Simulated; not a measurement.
# Na2Ba3Re2O12, PBE: a self-consistent calculation at fixed positions

Program: an electronic-structure code (development build), plane waves with its own PAW datasets. The cell is a crystal's, with a point defect. It was generated, and needn't be a real material.

## Input

Lengths are in Å, energies in eV and positions fractional. Keys for the starting density, mixing and convergence are left out.

```yaml
crystal:
  lattice:
    - [-4.098347, 8.217522, 4.096175]
    - [4.104561, 0.000215, 4.101959]
    - [4.104411, 4.11161, 0.000364]
  atoms:
    - { symbol: Na, position: [0.251044, 0.753553, 0.497353] }
    - { symbol: Na, position: [0.747847, 0.237837, 0.508976] }
    - { symbol: Ba, position: [0.622334, 0.880372, 0.242154] }
    - { symbol: Ba, position: [0.373112, 0.130948, 0.741278] }
    - { symbol: Ba, position: [0.873559, 0.630397, 0.751067] }
    - { symbol: Re, position: [0.001993, 0.004553, 0.998965] }
    - { symbol: Re, position: [0.505391, 0.498153, 0.996284] }
    - { symbol: O, position: [0.393707, 0.617804, 0.210283] }
    - { symbol: O, position: [0.892021, 0.105061, 0.228871] }
    - { symbol: O, position: [0.108092, 0.898483, 0.226916] }
    - { symbol: O, position: [0.607821, 0.386275, 0.220409] }
    - { symbol: O, position: [0.113159, 0.882281, 0.784426] }
    - { symbol: O, position: [0.611289, 0.390719, 0.778363] }
    - { symbol: O, position: [0.381664, 0.606307, 0.7821] }
    - { symbol: O, position: [0.88357, 0.101173, 0.778466] }
    - { symbol: O, position: [0.113094, 0.341985, 0.775088] }
    - { symbol: O, position: [0.607746, 0.838664, 0.778062] }
    - { symbol: O, position: [0.392983, 0.174095, 0.216429] }
    - { symbol: O, position: [0.890733, 0.6603, 0.227936] }
kpoints:
  mp_grid: { grid: [2, 4, 4], shift: [0.5, 0.0, 0.0] }
magnetization:
  spin_polarized: false
scf:
  occupations: { method: methfessel_paxton, width: 0.0493 }
  lower_state_search: "off"
hamiltonian:
  pseudopotentials: { kind: paw }
  xc: pbe
basis:
  ecutwfc: 420
```

## Result

- Free energy: -49373.1780 eV per cell, -2598.5883 eV per atom (its zero depends on the PAW datasets)
- Energy extrapolated to zero smearing: -49373.1786 eV per cell
- Valence electrons: 150
- k-points at the start of the run: 16
- Spin: not polarised

Electrons near each atom are the smooth valence density's integral over a sphere (radii in Å: Na 1.40, Ba 1.40, Re 1.40, O 0.95). The spheres may overlap, only waves up to 11 Å⁻¹ are summed, and the values aren't ionic charges.

| Atom | Electrons |
|---|---|
| Na 1 | 8.61 |
| Na 2 | 8.65 |
| Ba 3 | 7.37 |
| Ba 4 | 7.36 |
| Ba 5 | 7.36 |
| Re 6 | 15.56 |
| Re 7 | 16.05 |
| O 8 | 5.74 |
| O 9 | 5.74 |
| O 10 | 5.69 |
| O 11 | 5.84 |
| O 12 | 5.66 |
| O 13 | 5.83 |
| O 14 | 5.67 |
| O 15 | 5.69 |
| O 16 | 5.66 |
| O 17 | 5.79 |
| O 18 | 5.78 |
| O 19 | 5.68 |

Long-wave Fourier components of the smooth valence density, as its integral over the cell times exp(-iG·r), in electrons:

| h k l | d, Å | Re | Im |
|---|---|---|---|
| 1 0 0 | 9.472 | -6.60 | 6.12 |
| 1 0 1 | 4.957 | 3.34 | 4.21 |
| 0 1 1 | 4.951 | 3.08 | -4.87 |
| 0 1 0 | 4.948 | 5.26 | 4.07 |
| 1 1 1 | 4.741 | 16.9 | -6.61 |
| 1 -1 0 | 4.740 | 18.1 | -5.89 |
| 0 0 1 | 4.740 | 18.5 | 6.70 |
| 2 0 0 | 4.736 | 18.4 | 5.04 |
| 2 0 1 | 4.110 | 41.3 | -3.65 |
| 1 -1 -1 | 4.103 | 41.6 | 0.36 |
| 1 1 0 | 4.100 | 41.3 | 1.46 |
| 2 -1 0 | 3.768 | -3.12 | -2.84 |
| 2 1 1 | 3.767 | -4.14 | -3.61 |
| 1 0 -1 | 3.764 | -3.91 | -3.06 |

This state isn't known to be the ground state.
